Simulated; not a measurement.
# Si2SbH2Te, r2SCAN: a self-consistent calculation at fixed positions

Program: an electronic-structure code (development build), plane waves with its own PAW datasets. The cell is a stack of two films. It was generated, and needn't be a real material.

## Input

Lengths are in Å, energies in eV and positions fractional. Keys for the starting density, mixing and convergence are left out.

```yaml
crystal:
  lattice:
    - [4.168565, -0.007517, 0.019629]
    - [-2.077772, -3.675824, 0.002042]
    - [0.041847, -0.029187, 8.891637]
  atoms:
    - { symbol: Si, position: [0.65033, 0.477267, 0.303774] }
    - { symbol: Si, position: [0.327412, 0.821341, 0.301475] }
    - { symbol: Sb, position: [0.995147, 0.129259, 0.101084] }
    - { symbol: H, position: [0.599518, 0.376595, 0.624854] }
    - { symbol: H, position: [0.270938, 0.724632, 0.876784] }
    - { symbol: Te, position: [0.238891, 0.704365, 0.500836] }
kpoints:
  mp_grid: { grid: [5, 5, 2], shift: [0.0, 0.5, 0.0] }
magnetization:
  spin_polarized: false
scf:
  occupations: { method: fermi_dirac }
  lower_state_search: "off"
hamiltonian:
  pseudopotentials: { kind: paw }
  xc: r2scan
basis:
  ecutwfc: 500
```

## Result

- Free energy: -14791.5442 eV per cell, -2465.2574 eV per atom (its zero depends on the PAW datasets)
- Energy extrapolated to zero smearing: -14791.4955 eV per cell
- Valence electrons: 41
- k-points at the start of the run: 26
- Spin: not polarised

Electrons near each atom are the smooth valence density's integral over a sphere (radii in Å: Si 1.40, Sb 1.40, H 0.66, Te 1.40). The spheres may overlap, only waves up to 11 Å⁻¹ are summed, and the values aren't ionic charges.

| Atom | Electrons |
|---|---|
| Si 1 | 3.38 |
| Si 2 | 4.93 |
| Sb 3 | 12.86 |
| H 4 | 0.49 |
| H 5 | 0.47 |
| Te 6 | 14.63 |

Long-wave Fourier components of the smooth valence density, as its integral over the cell times exp(-iG·r), in electrons:

| h k l | d, Å | Re | Im |
|---|---|---|---|
| 0 0 1 | 8.891 | -5.85 | -13.2 |
| 0 0 2 | 4.446 | 11.9 | -8.12 |
| 0 1 0 | 3.679 | 2.35 | 4.63 |
| 1 0 0 | 3.632 | 8.41 | -11.0 |
| 1 -1 0 | 3.622 | -5.39 | 7.99 |
| 0 1 1 | 3.408 | 5.58 | -18.8 |
| 0 1 -1 | 3.392 | 12.1 | -11.3 |
| 1 0 1 | 3.376 | 8.10 | 4.97 |
| 1 -1 1 | 3.360 | 18.4 | 1.15 |
| 1 0 -1 | 3.349 | 7.61 | 14.5 |
| 1 -1 -1 | 3.348 | 11.3 | 8.02 |
| 0 0 3 | 2.964 | -10.4 | -6.09 |
| 0 1 2 | 2.844 | -7.78 | 0.82 |
| 1 0 2 | 2.829 | 5.03 | -17.0 |

This state isn't known to be the ground state.
